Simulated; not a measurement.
# Ba2Zn, PBE0: a self-consistent calculation at fixed positions

Program: an electronic-structure code (development build), plane waves with its own PAW datasets. The cell is a known structure type with other elements put in, at an estimated volume. It was generated, and needn't be a real material.

## Input

Lengths are in Å, energies in eV and positions fractional. Keys for the starting density, mixing and convergence are left out.

```yaml
crystal:
  lattice:
    - [0.0, 4.094557, 0.0]
    - [4.094557, 0.0, 0.0]
    - [2.047278, 2.047278, -7.404323]
  atoms:
    - { symbol: Ba, position: [0.37, 0.37, 0.26] }
    - { symbol: Ba, position: [0.63, 0.63, 0.74] }
    - { symbol: Zn, position: [0.0, 0.0, 0.0] }
kpoints:
  mp_grid: { grid: [3, 3, 2], shift: [0, 0, 0] }
magnetization:
  spin_polarized: false
scf:
  occupations: { method: fermi_dirac }
hamiltonian:
  pseudopotentials: { kind: paw }
  xc: pbe0
basis:
  ecutwfc: 420
```

## Result

The hybrid ran on the mesh above. Its free energy and density were then corrected to a 5×5×3 mesh, by adding the change that a PBE run showed between the two meshes.

- Free energy: -15225.8081 eV per cell, -5075.2694 eV per atom (its zero depends on the PAW datasets)
- Valence electrons: 32
- k-points at the start of the run: 8
- Spin: not polarised

Electrons near each atom are the smooth valence density's integral over a sphere (radii in Å: Ba 1.40, Zn 1.40). The spheres may overlap, only waves up to 11 Å⁻¹ are summed, and the values aren't ionic charges.

| Atom | Electrons |
|---|---|
| Ba 1 | 7.33 |
| Ba 2 | 7.33 |
| Zn 3 | 11.05 |

Long-wave Fourier components of the smooth valence density, as its integral over the cell times exp(-iG·r), in electrons:

| h k l | d, Å | Re | Im |
|---|---|---|---|
| 0 0 1 | 7.404 | 10.3 | 0.00 |
| 0 1 0 | 3.946 | 2.75 | 0.00 |
| 0 1 1 | 3.946 | 2.78 | 0.00 |
| 1 0 0 | 3.946 | 2.75 | 0.00 |
| 1 0 1 | 3.946 | 2.78 | 0.00 |
| 0 0 2 | 3.702 | 0.15 | 0.00 |
| 0 1 2 | 3.151 | 14.3 | 0.00 |
| 1 0 2 | 3.151 | 14.3 | 0.00 |
| 0 1 -1 | 3.151 | 14.3 | 0.00 |
| 1 0 -1 | 3.151 | 14.3 | 0.00 |
| 1 1 1 | 2.895 | 14.7 | 0.00 |
| 1 -1 0 | 2.895 | 14.6 | 0.00 |
| 1 1 0 | 2.696 | 7.40 | 0.00 |
| 1 1 2 | 2.696 | 7.48 | 0.00 |

This state isn't known to be the ground state.
